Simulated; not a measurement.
# Dy4V2Ge4, a composed functional: a self-consistent calculation at fixed positions

Program: an electronic-structure code (development build), plane waves with its own PAW datasets. The cell is a known structure type with other elements put in, at an estimated volume. It was generated, and needn't be a real material.

## Input

Lengths are in Å, energies in eV and positions fractional. Keys for the starting density, mixing and convergence are left out.

```yaml
crystal:
  lattice:
    - [7.139755, 0.0, 0.0]
    - [0.0, 7.139755, 0.0]
    - [0.0, 0.0, 4.080056]
  atoms:
    - { symbol: Dy, position: [0.17813, 0.67813, 0.5] }
    - { symbol: Dy, position: [0.32187, 0.17813, 0.5] }
    - { symbol: Dy, position: [0.82187, 0.32187, 0.5] }
    - { symbol: Dy, position: [0.67813, 0.82187, 0.5] }
    - { symbol: V, position: [0.0, 0.0, 0.0] }
    - { symbol: V, position: [0.5, 0.5, 0.0] }
    - { symbol: Ge, position: [0.37847, 0.87847, 0.0] }
    - { symbol: Ge, position: [0.12153, 0.37847, 0.0] }
    - { symbol: Ge, position: [0.62153, 0.12153, 0.0] }
    - { symbol: Ge, position: [0.87847, 0.62153, 0.0] }
kpoints:
  mp_grid: { grid: [3, 3, 5], shift: [0.0, 0.0, 0.5] }
magnetization:
  spin_polarized: false
scf:
  occupations: { method: fermi_dirac }
  lower_state_search: standard
hamiltonian:
  pseudopotentials: { kind: paw }
  xc: { exchange: r2scan, correlation: pbesol }
basis:
  ecutwfc: 500
```

## Result

- Free energy: -65578.4327 eV per cell, -6557.8433 eV per atom (its zero depends on the PAW datasets)
- Energy extrapolated to zero smearing: -65577.7908 eV per cell
- Valence electrons: 162
- k-points at the start of the run: 23 (the crystal's symmetry wasn't imposed)
- Spin: not polarised

Electrons near each atom are the smooth valence density's integral over a sphere (radii in Å: Dy 1.40, V 1.40, Ge 1.40). The spheres may overlap, only waves up to 11 Å⁻¹ are summed, and the values aren't ionic charges.

| Atom | Electrons |
|---|---|
| Dy 1 | 17.87 |
| Dy 2 | 17.87 |
| Dy 3 | 17.87 |
| Dy 4 | 17.87 |
| V 5 | 11.80 |
| V 6 | 11.80 |
| Ge 7 | 13.24 |
| Ge 8 | 13.24 |
| Ge 9 | 13.24 |
| Ge 10 | 13.24 |

Long-wave Fourier components of the smooth valence density, as its integral over the cell times exp(-iG·r), in electrons:

| h k l | d, Å | Re | Im |
|---|---|---|---|
| 1 1 0 | 5.049 | -16.0 | 0.00 |
| 1 -1 0 | 5.049 | -16.0 | 0.00 |
| 0 0 1 | 4.080 | 4.62 | 0.00 |
| 0 2 0 | 3.570 | -14.5 | 0.00 |
| 2 0 0 | 3.570 | -14.5 | 0.00 |
| 1 2 0 | 3.193 | -9.12 | 0.00 |
| 1 -2 0 | 3.193 | 9.12 | 0.00 |
| 2 1 0 | 3.193 | 9.12 | 0.00 |
| 2 -1 0 | 3.193 | -9.12 | 0.00 |
| 1 1 1 | 3.173 | 6.21 | 0.00 |
| 1 1 -1 | 3.173 | 6.21 | 0.00 |
| 1 -1 1 | 3.173 | 6.21 | 0.00 |
| 1 -1 -1 | 3.173 | 6.21 | 0.00 |
| 0 2 1 | 2.687 | 45.2 | 0.00 |

This state isn't known to be the ground state.
